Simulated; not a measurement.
# H2K2F8, r2SCAN: a self-consistent calculation at fixed positions

Program: an electronic-structure code (development build), plane waves with its own PAW datasets. The cell is a known structure type with other elements put in, at an estimated volume, with no exact symmetry. It was generated, and needn't be a real material.

## Input

Lengths are in Å, energies in eV and positions fractional. Keys for the starting density, mixing and convergence are left out.

```yaml
crystal:
  lattice:
    - [-0.14587164, 5.61231764, -0.0718147]
    - [5.69466433, -0.14587164, 0.0218194]
    - [2.75463057, 2.79827539, -5.17779269]
  atoms:
    - { symbol: H, position: [0.51547, 0.045998, 0.952443] }
    - { symbol: H, position: [0.993505, 0.546385, 0.004897] }
    - { symbol: K, position: [0.694079, 0.707245, 0.516196] }
    - { symbol: K, position: [0.244747, 0.249653, 0.491104] }
    - { symbol: F, position: [0.51319, 0.015565, 0.251021] }
    - { symbol: F, position: [0.052309, 0.209919, 0.242115] }
    - { symbol: F, position: [0.218232, 0.731257, 0.252979] }
    - { symbol: F, position: [0.705353, 0.539276, 0.291229] }
    - { symbol: F, position: [0.965106, 0.746559, 0.753854] }
    - { symbol: F, position: [0.447904, 0.95063, 0.799491] }
    - { symbol: F, position: [0.233108, 0.405293, 0.823507] }
    - { symbol: F, position: [0.805659, 0.269597, 0.771146] }
kpoints:
  mp_grid: { grid: [4, 4, 4], shift: [0.5, 0.5, 0.5] }
magnetization:
  spin_polarized: false
scf:
  occupations: { method: fermi_dirac }
  lower_state_search: "off"
hamiltonian:
  pseudopotentials: { kind: paw }
  xc: r2scan
basis:
  ecutwfc: 500
```

## Result

- Free energy: -9580.7790 eV per cell, -798.3982 eV per atom (its zero depends on the PAW datasets)
- Energy extrapolated to zero smearing: -9580.4581 eV per cell
- Valence electrons: 76
- k-points at the start of the run: 32
- Spin: not polarised

Electrons near each atom are the smooth valence density's integral over a sphere (radii in Å: H 0.66, K 1.40, F 0.96). The spheres may overlap, only waves up to 11 Å⁻¹ are summed, and the values aren't ionic charges.

| Atom | Electrons |
|---|---|
| H 1 | 0.34 |
| H 2 | 0.27 |
| K 3 | 8.06 |
| K 4 | 7.94 |
| F 5 | 6.46 |
| F 6 | 6.45 |
| F 7 | 6.43 |
| F 8 | 6.58 |
| F 9 | 6.50 |
| F 10 | 6.52 |
| F 11 | 6.47 |
| F 12 | 6.52 |

Long-wave Fourier components of the smooth valence density, as its integral over the cell times exp(-iG·r), in electrons:

| h k l | d, Å | Re | Im |
|---|---|---|---|
| 0 0 1 | 5.152 | -8.50 | -0.27 |
| 0 1 0 | 4.994 | -0.95 | -0.72 |
| 1 0 1 | 4.977 | -0.78 | -0.05 |
| 0 1 1 | 4.966 | 4.17 | -3.23 |
| 1 0 0 | 4.873 | 0.06 | -2.86 |
| 1 -1 0 | 4.100 | -2.06 | 0.26 |
| 1 1 1 | 3.894 | -4.84 | 1.99 |
| 1 -1 1 | 3.245 | -13.9 | 1.02 |
| 1 -1 -1 | 3.172 | -12.3 | 4.76 |
| 1 1 2 | 3.126 | -6.92 | -2.01 |
| 1 1 0 | 3.087 | -15.0 | -7.53 |
| 1 0 2 | 2.962 | -1.38 | -2.62 |
| 0 1 -1 | 2.949 | 1.05 | -1.02 |
| 0 1 2 | 2.931 | -0.66 | -3.62 |

This state isn't known to be the ground state.
